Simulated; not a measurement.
# I, a composed functional: a self-consistent calculation at fixed positions

Program: an electronic-structure code (development build), plane waves with its own PAW datasets. The system is an isolated atom, molecule or cluster in a periodic box.

## Input

Lengths are in Å, energies in eV and positions fractional. Keys for the starting density, mixing and convergence are left out.

```yaml
crystal:
  lattice:
    - [10.876959, 0.0, 0.0]
    - [0.0, 10.876959, 0.0]
    - [0.0, 0.0, 10.876959]
  atoms:
    - { symbol: I, position: [0.5, 0.5, 0.5], spin: 1.0 }
kpoints:
  mp_grid: { grid: [1, 1, 1], shift: [0.0, 0.0, 0.0] }
magnetization:
  spin_polarized: true
scf:
  occupations: { method: gaussian, width: 0.151 }
hamiltonian:
  pseudopotentials: { kind: paw }
  xc: { exchange: r2scan, correlation: pbesol }
basis:
  ecutwfc: 500
```

## Result

- Free energy: -7536.5073 eV per cell, -7536.5073 eV per atom (its zero depends on the PAW datasets)
- Energy extrapolated to zero smearing: -7536.5073 eV per cell
- Valence electrons: 17
- k-points at the start of the run: 1 (the crystal's symmetry wasn't imposed)
- Spin: collinear
- Total spin moment of the cell: about 1.0 μB

Electrons near each atom are the smooth valence density's integral over a sphere (radii in Å: I 1.40). The spheres may overlap, only waves up to 11 Å⁻¹ are summed, and the values aren't ionic charges. The spin moments are the program's own, from other spheres that don't overlap.

| Atom | Electrons | Spin moment, μB |
|---|---|---|
| I 1 | 14.89 | 1.00 |

Long-wave Fourier components of the smooth valence density, as its integral over the cell times exp(-iG·r), in electrons:

| h k l | d, Å | Re | Im |
|---|---|---|---|
| 0 0 1 | 10.877 | -16.2 | 0.00 |
| 0 1 0 | 10.877 | -16.2 | 0.00 |
| 1 0 0 | 10.877 | -16.2 | 0.00 |
| 0 1 1 | 7.691 | 15.5 | 0.00 |
| 0 1 -1 | 7.691 | 15.4 | 0.00 |
| 1 0 1 | 7.691 | 15.5 | 0.00 |
| 1 0 -1 | 7.691 | 15.4 | 0.00 |
| 1 1 0 | 7.691 | 15.6 | 0.00 |
| 1 -1 0 | 7.691 | 15.4 | 0.00 |
| 1 1 1 | 6.280 | -15.0 | 0.00 |
| 1 1 -1 | 6.280 | -14.7 | 0.00 |
| 1 -1 1 | 6.280 | -14.7 | 0.00 |
| 1 -1 -1 | 6.280 | -14.7 | 0.00 |
| 0 0 2 | 5.439 | 14.1 | 0.00 |

This state isn't known to be the ground state.
